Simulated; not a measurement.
# Li2Co2F8, a composed functional: a self-consistent calculation at fixed positions

Program: an electronic-structure code (development build), plane waves with its own PAW datasets. The cell is disordered. It was generated, and needn't be a real material.

## Input

Lengths are in Å, energies in eV and positions fractional. Keys for the starting density, mixing and convergence are left out.

```yaml
crystal:
  lattice:
    - [5.886702, 0.701658, 0.513728]
    - [-0.250698, 4.945959, -0.249432]
    - [-0.672757, -0.348211, 4.593539]
  atoms:
    - { symbol: Li, position: [0.616239, 0.569344, 0.29718] }
    - { symbol: Li, position: [0.436374, 0.08854, 0.313415] }
    - { symbol: Co, position: [0.997637, 0.429754, 0.998289] }
    - { symbol: Co, position: [0.756451, 0.947808, 0.894123] }
    - { symbol: F, position: [0.070959, 0.724944, 0.680709] }
    - { symbol: F, position: [0.401252, 0.344911, 0.917303] }
    - { symbol: F, position: [0.200791, 0.996563, 0.904277] }
    - { symbol: F, position: [0.192577, 0.236238, 0.640946] }
    - { symbol: F, position: [0.877116, 0.874727, 0.429948] }
    - { symbol: F, position: [0.131735, 0.826343, 0.21268] }
    - { symbol: F, position: [0.247302, 0.534128, 0.421625] }
    - { symbol: F, position: [0.004168, 0.15374, 0.343591] }
kpoints:
  mp_grid: { grid: [3, 4, 4], shift: [0.5, 0.5, 0.5] }
magnetization:
  spin_polarized: false
scf:
  occupations: { method: fermi_dirac }
  lower_state_search: "off"
hamiltonian:
  pseudopotentials: { kind: paw }
  xc: { exchange: { pbe: 0.89, b88: 0.11 }, correlation: pbe }
basis:
  ecutwfc: 420
```

## Result

- Free energy: -17105.6749 eV per cell, -1425.4729 eV per atom (its zero depends on the PAW datasets)
- Energy extrapolated to zero smearing: -17105.3380 eV per cell
- Valence electrons: 96
- k-points at the start of the run: 24
- Spin: not polarised

Electrons near each atom are the smooth valence density's integral over a sphere (radii in Å: Li 1.40, Co 1.39, F 0.96). The spheres may overlap, only waves up to 11 Å⁻¹ are summed, and the values aren't ionic charges.

| Atom | Electrons |
|---|---|
| Li 1 | 2.46 |
| Li 2 | 2.49 |
| Co 3 | 15.94 |
| Co 4 | 15.86 |
| F 5 | 6.60 |
| F 6 | 6.61 |
| F 7 | 6.59 |
| F 8 | 6.59 |
| F 9 | 6.65 |
| F 10 | 6.62 |
| F 11 | 6.60 |
| F 12 | 6.64 |

Long-wave Fourier components of the smooth valence density, as its integral over the cell times exp(-iG·r), in electrons:

| h k l | d, Å | Re | Im |
|---|---|---|---|
| 1 0 0 | 5.928 | 32.7 | -9.76 |
| 0 1 0 | 4.917 | 7.50 | -0.71 |
| 0 0 1 | 4.615 | 15.6 | 5.30 |
| 1 1 0 | 3.893 | -9.09 | 17.7 |
| 1 0 -1 | 3.752 | 4.49 | 10.5 |
| 1 -1 0 | 3.684 | 8.87 | 10.1 |
| 0 1 -1 | 3.573 | -2.35 | -10.8 |
| 1 0 1 | 3.541 | 0.68 | 6.26 |
| 0 1 1 | 3.190 | 1.89 | -1.28 |
| 1 1 -1 | 3.185 | -2.19 | 8.29 |
| 2 0 0 | 2.964 | -2.40 | -4.81 |
| 1 -1 1 | 2.949 | -11.3 | 5.75 |
| 1 -1 -1 | 2.815 | -8.69 | -1.99 |
| 1 1 1 | 2.803 | -19.4 | -12.8 |

This state isn't known to be the ground state.
